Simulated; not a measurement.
# Cu4La4Se4O4, PBE +U: a self-consistent calculation at fixed positions

Program: an electronic-structure code (development build), plane waves with its own PAW datasets. The cell matches entry 1532344 of the Crystallography Open Database, at 1.022 times its volume per atom.

## Input

Lengths are in Å, energies in eV and positions fractional. Keys for the starting density, mixing and convergence are left out.

```yaml
crystal:
  lattice:
    - [8.19220702, 0.0, 0.0]
    - [0.0, 4.09610351, 0.0]
    - [0.0, 0.0, 8.86019361]
  atoms:
    - { symbol: Cu, position: [0.125, 0.75, 0.5] }
    - { symbol: Cu, position: [0.625, 0.75, 0.5] }
    - { symbol: Cu, position: [0.375, 0.25, 0.5] }
    - { symbol: Cu, position: [0.875, 0.25, 0.5] }
    - { symbol: La, position: [0.125, 0.25, 0.1398] }
    - { symbol: La, position: [0.625, 0.25, 0.1398] }
    - { symbol: La, position: [0.375, 0.75, 0.8602] }
    - { symbol: La, position: [0.875, 0.75, 0.8602] }
    - { symbol: Se, position: [0.125, 0.25, 0.6698] }
    - { symbol: Se, position: [0.625, 0.25, 0.6698] }
    - { symbol: Se, position: [0.375, 0.75, 0.3302] }
    - { symbol: Se, position: [0.875, 0.75, 0.3302] }
    - { symbol: O, position: [0.125, 0.75, 0.0] }
    - { symbol: O, position: [0.625, 0.75, 0.0] }
    - { symbol: O, position: [0.375, 0.25, 0.0] }
    - { symbol: O, position: [0.875, 0.25, 0.0] }
kpoints:
  mp_grid: { grid: [3, 5, 2], shift: [0.0, 0.0, 0.5] }
magnetization:
  spin_polarized: true
scf:
  occupations: { method: fermi_dirac }
hamiltonian:
  pseudopotentials: { kind: paw }
  xc: pbe
  hubbard:
    projectors: all-electron-ortho-atomic
    sites: [{ species: Cu, l: d, u_eff: 6.63 }]
total_charge: -2
basis:
  ecutwfc: 420
```

## Result

- Free energy: -75640.8076 eV per cell, -4727.5505 eV per atom (its zero depends on the PAW datasets)
- Energy extrapolated to zero smearing: -75640.6368 eV per cell
- Valence electrons: 210
- k-points at the start of the run: 6
- Spin: collinear, with every site's spin moment under 0.01 μB

Electrons near each atom are the smooth valence density's integral over a sphere (radii in Å: Cu 1.40, La 1.40, Se 1.40, O 0.95). The spheres may overlap, only waves up to 11 Å⁻¹ are summed, and the values aren't ionic charges.

| Atom | Electrons |
|---|---|
| Cu 1 | 18.57 |
| Cu 2 | 18.57 |
| Cu 3 | 18.57 |
| Cu 4 | 18.57 |
| La 5 | 8.37 |
| La 6 | 8.37 |
| La 7 | 8.37 |
| La 8 | 8.37 |
| Se 9 | 15.23 |
| Se 10 | 15.23 |
| Se 11 | 15.23 |
| Se 12 | 15.23 |
| O 13 | 5.72 |
| O 14 | 5.72 |
| O 15 | 5.72 |
| O 16 | 5.72 |

Long-wave Fourier components of the smooth valence density, as its integral over the cell times exp(-iG·r), in electrons:

| h k l | d, Å | Re | Im |
|---|---|---|---|
| 0 0 1 | 8.860 | -55.0 | 0.00 |
| 0 0 2 | 4.430 | 55.0 | 0.00 |
| 0 1 1 | 3.718 | 26.2 | 0.00 |
| 0 1 -1 | 3.718 | -26.2 | 0.00 |
| 2 0 1 | 3.718 | 26.2 | 0.00 |
| 2 0 -1 | 3.718 | -26.2 | 0.00 |
| 0 1 2 | 3.007 | -52.9 | 0.00 |
| 0 1 -2 | 3.007 | 52.9 | 0.00 |
| 2 0 2 | 3.007 | -53.0 | 0.00 |
| 2 0 -2 | 3.007 | 53.0 | 0.00 |
| 0 0 3 | 2.953 | -10.8 | 0.00 |
| 2 1 0 | 2.896 | 17.6 | 0.00 |
| 2 -1 0 | 2.896 | -17.6 | 0.00 |
| 2 1 1 | 2.753 | -28.1 | 0.00 |

This state isn't known to be the ground state.
